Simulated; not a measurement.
# Ga8S8, PBE: a self-consistent calculation at fixed positions

Program: an electronic-structure code (development build), plane waves with its own PAW datasets. The cell is a slab in vacuum. It was generated, and needn't be a real material.

## Input

Lengths are in Å, energies in eV and positions fractional. Keys for the starting density, mixing and convergence are left out.

```yaml
crystal:
  lattice:
    - [3.43796, 0.0, 0.0]
    - [0.569886, -15.874934, 0.0]
    - [0.0, 0.0, 16.223216]
  atoms:
    - { symbol: Ga, position: [0.699593, 0.175181, 0.176896] }
    - { symbol: Ga, position: [0.262206, 0.17006, 0.353843] }
    - { symbol: Ga, position: [0.7686, 0.65206, 0.034125] }
    - { symbol: Ga, position: [0.283454, 0.670876, 0.225697] }
    - { symbol: Ga, position: [0.771986, 0.3401, 0.165126] }
    - { symbol: Ga, position: [0.275112, 0.333704, 0.351208] }
    - { symbol: Ga, position: [0.752346, 0.828642, 0.028663] }
    - { symbol: Ga, position: [0.281825, 0.835559, 0.200807] }
    - { symbol: S, position: [0.767972, 0.599809, 0.148138] }
    - { symbol: S, position: [0.204976, 0.587234, 0.361814] }
    - { symbol: S, position: [0.782013, 0.104294, 0.029609] }
    - { symbol: S, position: [0.276141, 0.110101, 0.224208] }
    - { symbol: S, position: [0.751414, 0.901003, 0.174357] }
    - { symbol: S, position: [0.288457, 0.895164, 0.341786] }
    - { symbol: S, position: [0.655742, 0.39172, 0.037686] }
    - { symbol: S, position: [0.27418, 0.392504, 0.235437] }
kpoints:
  mp_grid: { grid: [5, 2, 1], shift: [0.5, 0.5, 0.0] }
magnetization:
  spin_polarized: false
scf:
  occupations: { method: fermi_dirac }
  lower_state_search: "off"
hamiltonian:
  pseudopotentials: { kind: paw }
  xc: pbe
basis:
  ecutwfc: 420
```

## Result

- Free energy: -37474.3185 eV per cell, -2342.1449 eV per atom (its zero depends on the PAW datasets)
- Energy extrapolated to zero smearing: -37474.1222 eV per cell
- Valence electrons: 152
- k-points at the start of the run: 5
- Spin: not polarised

Electrons near each atom are the smooth valence density's integral over a sphere (radii in Å: Ga 1.40, S 1.32). The spheres may overlap, only waves up to 11 Å⁻¹ are summed, and the values aren't ionic charges.

| Atom | Electrons |
|---|---|
| Ga 1 | 12.44 |
| Ga 2 | 11.80 |
| Ga 3 | 12.08 |
| Ga 4 | 11.91 |
| Ga 5 | 12.37 |
| Ga 6 | 12.01 |
| Ga 7 | 11.59 |
| Ga 8 | 12.69 |
| S 9 | 5.56 |
| S 10 | 4.87 |
| S 11 | 4.86 |
| S 12 | 5.66 |
| S 13 | 5.67 |
| S 14 | 4.93 |
| S 15 | 5.02 |
| S 16 | 5.62 |

Long-wave Fourier components of the smooth valence density, as its integral over the cell times exp(-iG·r), in electrons:

| h k l | d, Å | Re | Im |
|---|---|---|---|
| 0 0 1 | 16.223 | 39.7 | -106 |
| 0 1 0 | 15.875 | -2.51 | -1.69 |
| 0 1 1 | 11.346 | -9.49 | 21.3 |
| 0 1 -1 | 11.346 | 8.43 | 19.2 |
| 0 0 2 | 8.112 | -27.2 | -23.3 |
| 0 2 0 | 7.938 | -36.1 | 1.06 |
| 0 1 2 | 7.223 | 12.8 | 13.4 |
| 0 1 -2 | 7.223 | -17.2 | 13.5 |
| 0 2 1 | 7.130 | -7.32 | 26.8 |
| 0 2 -1 | 7.130 | -11.2 | -25.3 |
| 0 2 2 | 5.673 | 11.1 | 3.67 |
| 0 2 -2 | 5.673 | 6.15 | -8.74 |
| 0 0 3 | 5.408 | 7.00 | -2.82 |
| 0 3 0 | 5.292 | -1.54 | 3.79 |

This state isn't known to be the ground state.
